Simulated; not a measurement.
# Al2TeN2, a composed functional: a self-consistent calculation at fixed positions

Program: an electronic-structure code (development build), plane waves with its own PAW datasets. The cell is a known structure type with other elements put in, then strained and with its atoms displaced. It was generated, and needn't be a real material.

## Input

Lengths are in Å, energies in eV and positions fractional. Keys for the starting density, mixing and convergence are left out.

```yaml
crystal:
  lattice:
    - [0.006079, 3.579744, 0.043174]
    - [3.51652, 0.006079, -0.024508]
    - [1.800139, 1.724492, -5.760277]
  atoms:
    - { symbol: Al, position: [0.335495, 0.348894, 0.31959] }
    - { symbol: Al, position: [0.616931, 0.63968, 0.693632] }
    - { symbol: Te, position: [0.986726, 0.010565, 0.995277] }
    - { symbol: "N", position: [0.254121, 0.686886, 0.493165] }
    - { symbol: "N", position: [0.768392, 0.221343, 0.509262] }
kpoints:
  mp_grid: { grid: [5, 5, 3], shift: [0.0, 0.0, 0.0] }
magnetization:
  spin_polarized: false
scf:
  occupations: { method: gaussian, width: 0.0874 }
  lower_state_search: "off"
hamiltonian:
  pseudopotentials: { kind: paw }
  xc: { exchange: r2scan, correlation: pbe }
basis:
  ecutwfc: 500
```

## Result

- Free energy: -8843.8962 eV per cell, -1768.7792 eV per atom (its zero depends on the PAW datasets)
- Energy extrapolated to zero smearing: -8843.8935 eV per cell
- Valence electrons: 32
- k-points at the start of the run: 38
- Spin: not polarised

Electrons near each atom are the smooth valence density's integral over a sphere (radii in Å: Al 1.40, Te 1.40, N 1.02). The spheres may overlap, only waves up to 11 Å⁻¹ are summed, and the values aren't ionic charges.

| Atom | Electrons |
|---|---|
| Al 1 | 2.58 |
| Al 2 | 2.32 |
| Te 3 | 14.14 |
| N 4 | 4.85 |
| N 5 | 4.79 |

Long-wave Fourier components of the smooth valence density, as its integral over the cell times exp(-iG·r), in electrons:

| h k l | d, Å | Re | Im |
|---|---|---|---|
| 0 0 1 | 5.768 | 2.94 | 0.53 |
| 1 0 0 | 3.442 | 9.92 | 0.69 |
| 1 0 1 | 3.395 | 9.03 | 1.16 |
| 0 1 1 | 3.377 | 10.9 | -0.05 |
| 0 1 0 | 3.351 | 8.74 | -0.93 |
| 0 0 2 | 2.884 | 15.2 | 0.51 |
| 1 0 -1 | 2.652 | 8.71 | 0.59 |
| 0 1 2 | 2.613 | 7.30 | -0.47 |
| 1 0 2 | 2.589 | 9.16 | 1.09 |
| 0 1 -1 | 2.577 | 8.62 | -0.68 |
| 1 1 1 | 2.513 | 2.44 | -0.82 |
| 1 -1 0 | 2.504 | 2.51 | 3.32 |
| 1 -1 -1 | 2.319 | 12.0 | -1.02 |
| 1 1 0 | 2.310 | 12.2 | 1.26 |

This state isn't known to be the ground state.
